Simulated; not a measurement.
# SnSrLi2C4, r2SCAN: a self-consistent calculation at fixed positions

Program: an electronic-structure code (development build), plane waves with its own PAW datasets. The cell is a known structure type with other elements put in, at an estimated volume. It was generated, and needn't be a real material.

## Input

Lengths are in Å, energies in eV and positions fractional. Keys for the starting density, mixing and convergence are left out.

```yaml
crystal:
  lattice:
    - [-2.930771, 2.930771, 3.484885]
    - [2.930771, -2.930771, 3.484885]
    - [2.930771, 2.930771, -3.484885]
  atoms:
    - { symbol: Sn, position: [0.0, 0.0, 0.0] }
    - { symbol: Sr, position: [0.5, 0.5, 0.0] }
    - { symbol: Li, position: [0.25, 0.75, 0.5] }
    - { symbol: Li, position: [0.75, 0.25, 0.5] }
    - { symbol: C, position: [0.03526, 0.03526, 0.4132] }
    - { symbol: C, position: [0.96474, 0.37794, 0.0] }
    - { symbol: C, position: [0.62206, 0.62206, 0.5868] }
    - { symbol: C, position: [0.37794, 0.96474, 0.0] }
kpoints:
  mp_grid: { grid: [4, 4, 4], shift: [0.5, 0.5, 0.5] }
magnetization:
  spin_polarized: false
scf:
  occupations: { method: fermi_dirac }
  lower_state_search: "off"
hamiltonian:
  pseudopotentials: { kind: paw }
  xc: r2scan
basis:
  ecutwfc: 500
```

## Result

- Free energy: -10997.1761 eV per cell, -1374.6470 eV per atom (its zero depends on the PAW datasets)
- Energy extrapolated to zero smearing: -10997.0798 eV per cell
- Valence electrons: 46
- k-points at the start of the run: 11
- Spin: not polarised

Electrons near each atom are the smooth valence density's integral over a sphere (radii in Å: Sn 1.40, Sr 1.40, Li 1.40, C 1.06). The spheres may overlap, only waves up to 11 Å⁻¹ are summed, and the values aren't ionic charges.

| Atom | Electrons |
|---|---|
| Sn 1 | 12.78 |
| Sr 2 | 8.13 |
| Li 3 | 3.12 |
| Li 4 | 3.12 |
| C 5 | 3.42 |
| C 6 | 3.42 |
| C 7 | 3.42 |
| C 8 | 3.42 |

Long-wave Fourier components of the smooth valence density, as its integral over the cell times exp(-iG·r), in electrons:

| h k l | d, Å | Re | Im |
|---|---|---|---|
| 0 1 0 | 4.486 | 5.44 | 0.00 |
| 0 1 -1 | 4.486 | 5.44 | 0.00 |
| 1 0 0 | 4.486 | 5.44 | 0.00 |
| 1 0 -1 | 4.486 | 5.44 | 0.00 |
| 0 0 1 | 4.145 | 13.0 | 0.00 |
| 1 -1 0 | 4.145 | 13.0 | 0.00 |
| 1 1 -1 | 3.485 | 4.35 | 0.00 |
| 1 -1 1 | 2.931 | 8.39 | 0.00 |
| 1 -1 -1 | 2.931 | 8.39 | 0.00 |
| 0 2 -1 | 2.667 | 14.6 | 6.17 |
| 1 1 0 | 2.667 | 14.6 | -6.17 |
| 1 1 -2 | 2.667 | 14.6 | -6.17 |
| 2 0 -1 | 2.667 | 14.6 | 6.17 |
| 1 0 1 | 2.454 | 2.45 | -2.97 |

This state isn't known to be the ground state.
